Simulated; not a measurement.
# Cl12Ni4, PBE: a self-consistent calculation at fixed positions

Program: an electronic-structure code (development build), plane waves with its own PAW datasets. The cell is a known structure type with other elements put in, at an estimated volume. It was generated, and needn't be a real material.

## Input

Lengths are in Å, energies in eV and positions fractional. Keys for the starting density, mixing and convergence are left out.

```yaml
crystal:
  lattice:
    - [10.412038, 0.0, 0.0]
    - [0.0, 5.546616, 0.0]
    - [0.0, 0.0, 6.01141]
  atoms:
    - { symbol: Cl, position: [0.599, 0.25, 0.595] }
    - { symbol: Cl, position: [0.901, 0.25, 0.595] }
    - { symbol: Cl, position: [0.099, 0.75, 0.405] }
    - { symbol: Cl, position: [0.401, 0.75, 0.405] }
    - { symbol: Ni, position: [0.25, 0.01634, 0.2555] }
    - { symbol: Ni, position: [0.25, 0.48366, 0.2555] }
    - { symbol: Ni, position: [0.75, 0.98366, 0.7445] }
    - { symbol: Ni, position: [0.75, 0.51634, 0.7445] }
    - { symbol: Cl, position: [0.4079, 0.25, 0.0988] }
    - { symbol: Cl, position: [0.0921, 0.25, 0.0988] }
    - { symbol: Cl, position: [0.9079, 0.75, 0.9012] }
    - { symbol: Cl, position: [0.5921, 0.75, 0.9012] }
    - { symbol: Cl, position: [0.25, 0.25, 0.5688] }
    - { symbol: Cl, position: [0.75, 0.75, 0.4312] }
    - { symbol: Cl, position: [0.25, 0.75, 0.9536] }
    - { symbol: Cl, position: [0.75, 0.25, 0.0464] }
kpoints:
  mp_grid: { grid: [2, 3, 3], shift: [0.5, 0.5, 0.0] }
magnetization:
  spin_polarized: false
scf:
  occupations: { method: methfessel_paxton, width: 0.0545 }
  lower_state_search: "off"
hamiltonian:
  pseudopotentials: { kind: paw }
  xc: pbe
basis:
  ecutwfc: 420
```

## Result

- Free energy: -36319.0288 eV per cell, -2269.9393 eV per atom (its zero depends on the PAW datasets)
- Energy extrapolated to zero smearing: -36319.0271 eV per cell
- Valence electrons: 156
- k-points at the start of the run: 4
- Spin: not polarised

Electrons near each atom are the smooth valence density's integral over a sphere (radii in Å: Cl 1.28, Ni 1.38). The spheres may overlap, only waves up to 11 Å⁻¹ are summed, and the values aren't ionic charges.

| Atom | Electrons |
|---|---|
| Cl 1 | 6.14 |
| Cl 2 | 6.14 |
| Cl 3 | 6.14 |
| Cl 4 | 6.14 |
| Ni 5 | 17.77 |
| Ni 6 | 17.77 |
| Ni 7 | 17.77 |
| Ni 8 | 17.77 |
| Cl 9 | 6.16 |
| Cl 10 | 6.16 |
| Cl 11 | 6.16 |
| Cl 12 | 6.16 |
| Cl 13 | 6.17 |
| Cl 14 | 6.17 |
| Cl 15 | 6.14 |
| Cl 16 | 6.14 |

Long-wave Fourier components of the smooth valence density, as its integral over the cell times exp(-iG·r), in electrons:

| h k l | d, Å | Re | Im |
|---|---|---|---|
| 0 0 1 | 6.011 | -2.03 | 0.00 |
| 1 0 1 | 5.206 | -70.6 | 0.00 |
| 1 0 -1 | 5.206 | 70.6 | 0.00 |
| 2 0 0 | 5.206 | -70.2 | 0.00 |
| 1 1 0 | 4.895 | -5.70 | 0.00 |
| 1 -1 0 | 4.895 | 5.70 | 0.00 |
| 0 1 1 | 4.077 | -5.33 | 0.00 |
| 0 1 -1 | 4.077 | 5.33 | 0.00 |
| 2 0 1 | 3.935 | 2.75 | 0.00 |
| 2 0 -1 | 3.935 | 2.75 | 0.00 |
| 1 1 1 | 3.796 | 0.31 | 0.00 |
| 1 1 -1 | 3.796 | 0.31 | 0.00 |
| 1 -1 1 | 3.796 | -0.31 | 0.00 |
| 1 -1 -1 | 3.796 | -0.31 | 0.00 |

This state isn't known to be the ground state.
